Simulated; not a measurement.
# LaSe, r2SCAN: a self-consistent calculation at fixed positions

Program: an electronic-structure code (development build), plane waves with its own PAW datasets. The cell is a known structure type with other elements put in, at an estimated volume. It was generated, and needn't be a real material.

## Input

Lengths are in Å, energies in eV and positions fractional. Keys for the starting density, mixing and convergence are left out.

```yaml
crystal:
  lattice:
    - [0.0, 2.907456, 2.907456]
    - [2.907456, 0.0, 2.907456]
    - [2.907456, 2.907456, 0.0]
  atoms:
    - { symbol: La, position: [0.0, 0.0, 0.0] }
    - { symbol: Se, position: [0.5, 0.5, 0.5] }
kpoints:
  mp_grid: { grid: [5, 5, 5], shift: [0.0, 0.0, 0.0] }
magnetization:
  spin_polarized: false
scf:
  occupations: { method: cold, width: 0.1519 }
  lower_state_search: "off"
hamiltonian:
  pseudopotentials: { kind: paw }
  xc: r2scan
basis:
  ecutwfc: 500
```

## Result

- Free energy: -11747.0114 eV per cell, -5873.5057 eV per atom (its zero depends on the PAW datasets)
- Energy extrapolated to zero smearing: -11747.0081 eV per cell
- Valence electrons: 27
- k-points at the start of the run: 10
- Spin: not polarised

Electrons near each atom are the smooth valence density's integral over a sphere (radii in Å: La 1.40, Se 1.40). The spheres may overlap, only waves up to 11 Å⁻¹ are summed, and the values aren't ionic charges.

| Atom | Electrons |
|---|---|
| La 1 | 8.30 |
| Se 2 | 15.34 |

Long-wave Fourier components of the smooth valence density, as its integral over the cell times exp(-iG·r), in electrons:

| h k l | d, Å | Re | Im |
|---|---|---|---|
| 0 0 1 | 3.357 | -6.95 | 0.00 |
| 0 1 0 | 3.357 | -6.95 | 0.00 |
| 1 0 0 | 3.357 | -6.95 | 0.00 |
| 1 1 1 | 3.357 | -6.95 | 0.00 |
| 0 1 1 | 2.908 | 14.5 | 0.00 |
| 1 0 1 | 2.908 | 14.5 | 0.00 |
| 1 1 0 | 2.908 | 14.5 | 0.00 |
| 0 1 -1 | 2.056 | 9.54 | 0.00 |
| 1 0 -1 | 2.056 | 9.54 | 0.00 |
| 1 1 2 | 2.056 | 9.54 | 0.00 |
| 1 -1 0 | 2.056 | 9.54 | 0.00 |
| 1 2 1 | 2.056 | 9.54 | 0.00 |
| 2 1 1 | 2.056 | 9.54 | 0.00 |
| 0 1 2 | 1.753 | -5.98 | 0.00 |

This state isn't known to be the ground state.
